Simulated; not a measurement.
# Rb2NaMnF6, PBE +U: a self-consistent calculation at fixed positions

Program: an electronic-structure code (development build), plane waves with its own PAW datasets. The cell is a known structure type with other elements put in, at an estimated volume. It was generated, and needn't be a real material.

## Input

Lengths are in Å, energies in eV and positions fractional. Keys for the starting density, mixing and convergence are left out.

```yaml
crystal:
  lattice:
    - [0.0, 4.252778, 4.252778]
    - [4.252778, 0.0, 4.252778]
    - [4.252778, 4.252778, 0.0]
  symmetry: { detect: false, time_reversal: true }
  atoms:
    - { symbol: Rb, position: [0.25, 0.25, 0.25] }
    - { symbol: Rb, position: [0.75, 0.75, 0.75] }
    - { symbol: Na, position: [0.5, 0.5, 0.5] }
    - { symbol: Mn, position: [0.0, 0.0, 0.0], spin: 4.5 }
    - { symbol: F, position: [0.77, 0.23, 0.23] }
    - { symbol: F, position: [0.23, 0.77, 0.23] }
    - { symbol: F, position: [0.23, 0.77, 0.77] }
    - { symbol: F, position: [0.77, 0.23, 0.77] }
    - { symbol: F, position: [0.23, 0.23, 0.77] }
    - { symbol: F, position: [0.77, 0.77, 0.23] }
kpoints:
  mp_grid: { grid: [4, 4, 4], shift: [0.0, 0.0, 0.0] }
magnetization:
  spin_polarized: true
scf:
  occupations: { method: fermi_dirac }
hamiltonian:
  pseudopotentials: { kind: paw }
  xc: pbe
  hubbard:
    sites: [{ species: Mn, l: d, u_eff: 6.28 }]
    projectors: all-electron-ortho-atomic
basis:
  ecutwfc: 420
```

## Result

- Free energy: -16778.0704 eV per cell, -1677.8070 eV per atom (its zero depends on the PAW datasets)
- Energy extrapolated to zero smearing: -16778.0700 eV per cell
- Valence electrons: 84
- k-points at the start of the run: 36
- Spin: collinear
- Total spin moment of the cell: about 4.0 μB

Electrons near each atom are the smooth valence density's integral over a sphere (radii in Å: Rb 1.40, Na 1.40, Mn 1.40, F 0.96). The spheres may overlap, only waves up to 11 Å⁻¹ are summed, and the values aren't ionic charges. The spin moments are the program's own, from other spheres that don't overlap.

| Atom | Electrons | Spin moment, μB |
|---|---|---|
| Rb 1 | 7.47 | 0.00 |
| Rb 2 | 7.47 | 0.00 |
| Na 3 | 8.41 | 0.00 |
| Mn 4 | 14.85 | 3.45 |
| F 5 | 6.73 | 0.03 |
| F 6 | 6.70 | -0.04 |
| F 7 | 6.73 | 0.03 |
| F 8 | 6.70 | -0.04 |
| F 9 | 6.73 | 0.03 |
| F 10 | 6.73 | 0.03 |

Eigenvalues of the Hubbard occupation matrices (spin up; spin down):

- Mn 4 3d: 0.37 0.99 1.00 1.00 1.00; 0.05 0.05 0.05 0.14 0.17

Long-wave Fourier components of the smooth valence density, as the integral over the cell of the density times exp(-iG·r), in electrons:

| h k l | d, Å | Re | Im |
|---|---|---|---|
| 0 0 1 | 4.911 | 9.59 | 0.00 |
| 0 1 0 | 4.911 | 9.59 | 0.00 |
| 1 0 0 | 4.911 | 9.59 | 0.00 |
| 1 1 1 | 4.911 | 9.59 | 0.00 |
| 0 1 1 | 4.253 | 20.5 | 0.00 |
| 1 0 1 | 4.253 | 20.7 | 0.00 |
| 1 1 0 | 4.253 | 20.5 | 0.00 |
| 0 1 -1 | 3.007 | 14.8 | 0.00 |
| 1 0 -1 | 3.007 | 14.7 | 0.00 |
| 1 1 2 | 3.007 | 14.8 | 0.00 |
| 1 2 1 | 3.007 | 14.7 | 0.00 |
| 1 -1 0 | 3.007 | 14.8 | 0.00 |
| 2 1 1 | 3.007 | 14.8 | 0.00 |
| 0 1 2 | 2.564 | 1.74 | 0.00 |

This state isn't known to be the ground state.
